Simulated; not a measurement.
# P2Ba3O8, BLYP: a self-consistent calculation at fixed positions

Program: an electronic-structure code (development build), plane waves with its own PAW datasets. The cell is disordered. It was generated, and needn't be a real material. It carries a charge of -2 e.

## Input

Lengths are in Å, energies in eV and positions fractional. Keys for the starting density, mixing and convergence are left out.

```yaml
crystal:
  lattice:
    - [5.610068, 0.435072, -0.722665]
    - [-0.010293, 6.140736, -0.730564]
    - [0.826274, -1.038593, 6.307834]
  atoms:
    - { symbol: P, position: [0.565161, 0.870709, 0.312436] }
    - { symbol: P, position: [0.712739, 0.342409, 0.798133] }
    - { symbol: Ba, position: [0.937513, 0.160741, 0.363112] }
    - { symbol: Ba, position: [0.705407, 0.849529, 0.760755] }
    - { symbol: Ba, position: [0.391749, 0.437397, 0.228851] }
    - { symbol: O, position: [0.290022, 0.28997, 0.800589] }
    - { symbol: O, position: [0.396732, 0.143593, 0.527546] }
    - { symbol: O, position: [0.991129, 0.428531, 0.994243] }
    - { symbol: O, position: [0.7273, 0.615366, 0.060972] }
    - { symbol: O, position: [0.096719, 0.071209, 0.733215] }
    - { symbol: O, position: [0.413583, 0.509161, 0.718527] }
    - { symbol: O, position: [0.00283, 0.726471, 0.109723] }
    - { symbol: O, position: [0.210997, 0.845057, 0.50221] }
kpoints:
  mp_grid: { grid: [3, 3, 3], shift: [0.0, 0.0, 0.0] }
magnetization:
  spin_polarized: false
scf:
  occupations: { method: fermi_dirac }
  lower_state_search: "off"
hamiltonian:
  pseudopotentials: { kind: paw }
  xc: blyp
total_charge: -2
basis:
  ecutwfc: 420
```

## Result

- Free energy: -23943.8147 eV per cell, -1841.8319 eV per atom (its zero depends on the PAW datasets)
- Energy extrapolated to zero smearing: -23943.7130 eV per cell
- Valence electrons: 90
- k-points at the start of the run: 14
- Spin: not polarised

Electrons near each atom are the smooth valence density's integral over a sphere (radii in Å: P 1.39, Ba 1.40, O 0.95). The spheres may overlap, only waves up to 11 Å⁻¹ are summed, and the values aren't ionic charges.

| Atom | Electrons |
|---|---|
| P 1 | 4.72 |
| P 2 | 4.72 |
| Ba 3 | 7.54 |
| Ba 4 | 7.48 |
| Ba 5 | 7.52 |
| O 6 | 5.41 |
| O 7 | 5.56 |
| O 8 | 5.53 |
| O 9 | 5.62 |
| O 10 | 5.47 |
| O 11 | 5.54 |
| O 12 | 5.49 |
| O 13 | 5.46 |

Long-wave Fourier components of the smooth valence density, as the integral over the cell of the density times exp(-iG·r), in electrons:

| h k l | d, Å | Re | Im |
|---|---|---|---|
| 0 0 1 | 6.195 | 0.21 | 6.51 |
| 0 1 0 | 5.920 | -3.22 | -3.63 |
| 1 0 0 | 5.650 | 0.35 | -4.45 |
| 0 1 -1 | 5.029 | -25.6 | 1.47 |
| 1 1 0 | 4.285 | -3.24 | -0.17 |
| 1 0 1 | 4.206 | 12.1 | 7.17 |
| 1 0 -1 | 4.144 | 4.19 | 15.2 |
| 1 -1 0 | 3.914 | 15.0 | -1.72 |
| 1 1 -1 | 3.883 | -12.5 | 3.68 |
| 0 1 1 | 3.789 | -11.0 | 7.26 |
| 1 -1 1 | 3.642 | 1.54 | 8.41 |
| 1 1 1 | 3.249 | -8.20 | -0.15 |
| 0 1 -2 | 3.121 | -9.34 | -0.04 |
| 0 0 2 | 3.098 | -5.28 | -3.27 |

This state isn't known to be the ground state.
